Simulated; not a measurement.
# Zr2Ti2As2KOF3, PBE: a self-consistent calculation at fixed positions

Program: an electronic-structure code (development build), plane waves with its own PAW datasets. The cell is a stack of two films. It was generated, and needn't be a real material.

## Input

Lengths are in Å, energies in eV and positions fractional. Keys for the starting density, mixing and convergence are left out.

```yaml
crystal:
  lattice:
    - [3.797227, 0.008219, -0.037981]
    - [-0.008219, -3.82439, -0.003385]
    - [-0.118971, 0.010602, 12.26337]
  atoms:
    - { symbol: Zr, position: [0.698878, 0.251082, 0.28939] }
    - { symbol: Zr, position: [0.223484, 0.751093, 0.456886] }
    - { symbol: Ti, position: [0.166674, 0.193549, 0.083529] }
    - { symbol: Ti, position: [0.676751, 0.745407, 0.080735] }
    - { symbol: As, position: [0.716368, 0.185296, 0.542149] }
    - { symbol: As, position: [0.219885, 0.683571, 0.24185] }
    - { symbol: K, position: [0.290459, 0.650126, 0.731872] }
    - { symbol: O, position: [0.811562, 0.246058, 0.889305] }
    - { symbol: F, position: [0.801582, 0.220987, 0.711627] }
    - { symbol: F, position: [0.864927, 0.658274, 0.888252] }
    - { symbol: F, position: [0.318978, 0.208076, 0.879023] }
kpoints:
  mp_grid: { grid: [5, 5, 2], shift: [0.5, 0.5, 0.0] }
magnetization:
  spin_polarized: false
scf:
  occupations: { method: fermi_dirac }
  lower_state_search: "off"
hamiltonian:
  pseudopotentials: { kind: paw }
  xc: pbe
basis:
  ecutwfc: 420
```

## Result

- Free energy: -27606.8586 eV per cell, -2509.7144 eV per atom (its zero depends on the PAW datasets)
- Energy extrapolated to zero smearing: -27606.7507 eV per cell
- Valence electrons: 114
- k-points at the start of the run: 26
- Spin: not polarised

Electrons near each atom are the smooth valence density's integral over a sphere (radii in Å: Zr 1.40, Ti 1.40, As 1.40, K 1.40, O 0.95, F 0.96). The spheres may overlap, only waves up to 11 Å⁻¹ are summed, and the values aren't ionic charges.

| Atom | Electrons |
|---|---|
| Zr 1 | 10.12 |
| Zr 2 | 10.00 |
| Ti 3 | 10.95 |
| Ti 4 | 10.93 |
| As 5 | 14.10 |
| As 6 | 14.54 |
| K 7 | 7.91 |
| O 8 | 5.33 |
| F 9 | 6.67 |
| F 10 | 6.62 |
| F 11 | 6.60 |

Long-wave Fourier components of the smooth valence density, as its integral over the cell times exp(-iG·r), in electrons:

| h k l | d, Å | Re | Im |
|---|---|---|---|
| 0 0 1 | 12.262 | 5.17 | -8.01 |
| 0 0 2 | 6.131 | -2.38 | -2.47 |
| 0 0 3 | 4.087 | -13.6 | 5.74 |
| 0 1 0 | 3.824 | -1.30 | -6.32 |
| 1 0 0 | 3.797 | 2.70 | 3.29 |
| 0 1 -1 | 3.653 | -16.1 | 1.53 |
| 0 1 1 | 3.649 | 9.45 | 3.79 |
| 1 0 -1 | 3.647 | 15.3 | -4.83 |
| 1 0 1 | 3.607 | -6.43 | -2.46 |
| 1 0 -2 | 3.257 | -3.45 | 7.83 |
| 0 1 -2 | 3.247 | 11.3 | -1.01 |
| 0 1 2 | 3.242 | 10.7 | -10.9 |
| 1 0 2 | 3.200 | 2.36 | 12.7 |
| 0 0 4 | 3.065 | 6.89 | -8.92 |

This state isn't known to be the ground state.
